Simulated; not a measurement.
# Ta2Cr4, r2SCAN: a self-consistent calculation at fixed positions

Program: an electronic-structure code (development build), plane waves with its own PAW datasets. The cell is a known structure type with other elements put in, then strained and with its atoms displaced. It was generated, and needn't be a real material.

## Input

Lengths are in Å, energies in eV and positions fractional. Keys for the starting density, mixing and convergence are left out.

```yaml
crystal:
  lattice:
    - [0.015101, 3.4883, 3.457574]
    - [3.464755, 0.004612, 3.468064]
    - [3.457827, 3.491862, 0.01154]
  atoms:
    - { symbol: Ta, position: [0.031096, 0.9865, 0.005657] }
    - { symbol: Ta, position: [0.18821, 0.249682, 0.235207] }
    - { symbol: Cr, position: [0.586988, 0.633334, 0.594815] }
    - { symbol: Cr, position: [0.155004, 0.621184, 0.586594] }
    - { symbol: Cr, position: [0.673133, 0.591394, 0.128554] }
    - { symbol: Cr, position: [0.609302, 0.185222, 0.58658] }
kpoints:
  mp_grid: { grid: [5, 5, 5], shift: [0.5, 0.5, 0.0] }
magnetization:
  spin_polarized: false
scf:
  occupations: { method: fermi_dirac }
  lower_state_search: "off"
hamiltonian:
  pseudopotentials: { kind: paw }
  xc: r2scan
basis:
  ecutwfc: 500
```

## Result

- Free energy: -33416.3563 eV per cell, -5569.3927 eV per atom (its zero depends on the PAW datasets)
- Energy extrapolated to zero smearing: -33416.2617 eV per cell
- Valence electrons: 82
- k-points at the start of the run: 63
- Spin: not polarised

Electrons near each atom are the smooth valence density's integral over a sphere (radii in Å: Ta 1.40, Cr 1.40). The spheres may overlap, only waves up to 11 Å⁻¹ are summed, and the values aren't ionic charges.

| Atom | Electrons |
|---|---|
| Ta 1 | 11.27 |
| Ta 2 | 11.48 |
| Cr 3 | 14.22 |
| Cr 4 | 14.23 |
| Cr 5 | 14.34 |
| Cr 6 | 14.37 |

Long-wave Fourier components of the smooth valence density, as its integral over the cell times exp(-iG·r), in electrons:

| h k l | d, Å | Re | Im |
|---|---|---|---|
| 1 1 1 | 4.014 | -15.1 | -6.21 |
| 0 1 0 | 4.007 | -11.7 | 3.70 |
| 0 0 1 | 3.996 | -10.9 | 0.64 |
| 1 0 0 | 3.991 | -5.08 | 3.65 |
| 1 0 1 | 3.488 | 11.2 | -4.42 |
| 1 1 0 | 3.457 | 6.07 | -4.13 |
| 0 1 1 | 3.454 | 3.60 | -0.18 |
| 1 1 2 | 2.457 | 9.82 | 2.75 |
| 2 1 1 | 2.456 | 8.65 | -4.40 |
| 0 1 -1 | 2.455 | 11.2 | -0.72 |
| 1 -1 0 | 2.451 | 9.02 | -3.17 |
| 1 2 1 | 2.451 | 10.4 | 4.30 |
| 1 0 -1 | 2.436 | 10.5 | 5.48 |
| 2 1 2 | 2.102 | 15.0 | -10.8 |

This state isn't known to be the ground state.
